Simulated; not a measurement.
# Hg2Pr2Ge2, PBE: a self-consistent calculation at fixed positions

Program: an electronic-structure code (development build), plane waves with its own PAW datasets. The cell is a known structure type with other elements put in, at an estimated volume. It was generated, and needn't be a real material.

## Input

Lengths are in Å, energies in eV and positions fractional. Keys for the starting density, mixing and convergence are left out.

```yaml
crystal:
  lattice:
    - [4.393778, 0.0, 0.0]
    - [0.0, 4.393778, 0.0]
    - [0.0, 0.0, 8.401219]
  atoms:
    - { symbol: Hg, position: [0.75, 0.25, 0.0] }
    - { symbol: Hg, position: [0.25, 0.75, 0.0] }
    - { symbol: Pr, position: [0.25, 0.25, 0.65] }
    - { symbol: Pr, position: [0.75, 0.75, 0.35] }
    - { symbol: Ge, position: [0.25, 0.25, 0.222] }
    - { symbol: Ge, position: [0.75, 0.75, 0.778] }
kpoints:
  mp_grid: { grid: [4, 4, 2], shift: [0.5, 0.5, 0.5] }
magnetization:
  spin_polarized: false
scf:
  occupations: { method: cold, width: 0.2308 }
  lower_state_search: "off"
hamiltonian:
  pseudopotentials: { kind: paw }
  xc: pbe
basis:
  ecutwfc: 420
```

## Result

- Free energy: -50086.1497 eV per cell, -8347.6916 eV per atom (its zero depends on the PAW datasets)
- Energy extrapolated to zero smearing: -50085.9806 eV per cell
- Valence electrons: 94
- k-points at the start of the run: 3
- Spin: not polarised

Electrons near each atom are the smooth valence density's integral over a sphere (radii in Å: Hg 1.40, Pr 1.40, Ge 1.40). The spheres may overlap, only waves up to 11 Å⁻¹ are summed, and the values aren't ionic charges.

| Atom | Electrons |
|---|---|
| Hg 1 | 18.60 |
| Hg 2 | 18.60 |
| Pr 3 | 10.34 |
| Pr 4 | 10.34 |
| Ge 5 | 12.84 |
| Ge 6 | 12.84 |

Long-wave Fourier components of the smooth valence density, as its integral over the cell times exp(-iG·r), in electrons:

| h k l | d, Å | Re | Im |
|---|---|---|---|
| 0 0 1 | 8.401 | 28.6 | 0.00 |
| 0 0 2 | 4.201 | 4.62 | 0.00 |
| 0 1 1 | 3.893 | -9.52 | 0.00 |
| 0 1 -1 | 3.893 | 9.52 | 0.00 |
| 1 0 1 | 3.893 | -9.52 | 0.00 |
| 1 0 -1 | 3.893 | 9.52 | 0.00 |
| 1 1 0 | 3.107 | -5.48 | 0.00 |
| 1 -1 0 | 3.107 | 5.48 | 0.00 |
| 0 1 2 | 3.036 | -17.4 | 0.00 |
| 0 1 -2 | 3.036 | 17.4 | 0.00 |
| 1 0 2 | 3.036 | -17.4 | 0.00 |
| 1 0 -2 | 3.036 | 17.4 | 0.00 |
| 1 1 1 | 2.914 | 27.3 | 0.00 |
| 1 1 -1 | 2.914 | 27.3 | 0.00 |

This state isn't known to be the ground state.
